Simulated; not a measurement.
# TmHg, r2SCAN: a self-consistent calculation at fixed positions

Program: an electronic-structure code (development build), plane waves with its own PAW datasets. The cell matches entry 1523867 of the Crystallography Open Database, at 0.980 times its volume per atom.

## Input

Lengths are in Å, energies in eV and positions fractional. Keys for the starting density, mixing and convergence are left out.

```yaml
crystal:
  lattice:
    - [3.607521, 0.0, 0.0]
    - [0.0, 3.607521, 0.0]
    - [0.0, 0.0, 3.607521]
  atoms:
    - { symbol: Tm, position: [0.5, 0.5, 0.5] }
    - { symbol: Hg, position: [0.0, 0.0, 0.0] }
kpoints:
  mp_grid: { grid: [5, 5, 5], shift: [0.0, 0.0, 0.0] }
magnetization:
  spin_polarized: false
scf:
  occupations: { method: fermi_dirac }
hamiltonian:
  pseudopotentials: { kind: paw }
  xc: r2scan
basis:
  ecutwfc: 500
```

## Result

- Free energy: -26751.1296 eV per cell, -13375.5648 eV per atom (its zero depends on the PAW datasets)
- Energy extrapolated to zero smearing: -26750.9805 eV per cell
- Valence electrons: 43
- k-points at the start of the run: 63 (the crystal's symmetry wasn't imposed)
- Spin: not polarised

Electrons near each atom are the smooth valence density's integral over a sphere (radii in Å: Tm 1.40, Hg 1.40). The spheres may overlap, only waves up to 11 Å⁻¹ are summed, and the values aren't ionic charges.

| Atom | Electrons |
|---|---|
| Tm 1 | 20.84 |
| Hg 2 | 18.82 |

Long-wave Fourier components of the smooth valence density, as its integral over the cell times exp(-iG·r), in electrons:

| h k l | d, Å | Re | Im |
|---|---|---|---|
| 0 0 1 | 3.607 | -3.00 | 0.00 |
| 0 1 0 | 3.607 | -3.00 | 0.00 |
| 1 0 0 | 3.607 | -3.00 | 0.00 |
| 0 1 1 | 2.551 | 24.9 | 0.00 |
| 0 1 -1 | 2.551 | 24.9 | 0.00 |
| 1 0 1 | 2.551 | 24.9 | 0.00 |
| 1 0 -1 | 2.551 | 24.9 | 0.00 |
| 1 1 0 | 2.551 | 24.9 | 0.00 |
| 1 -1 0 | 2.551 | 24.9 | 0.00 |
| 1 1 1 | 2.083 | -4.08 | 0.00 |
| 1 1 -1 | 2.083 | -4.08 | 0.00 |
| 1 -1 1 | 2.083 | -4.08 | 0.00 |
| 1 -1 -1 | 2.083 | -4.08 | 0.00 |
| 0 0 2 | 1.804 | 16.9 | 0.00 |

This state isn't known to be the ground state.
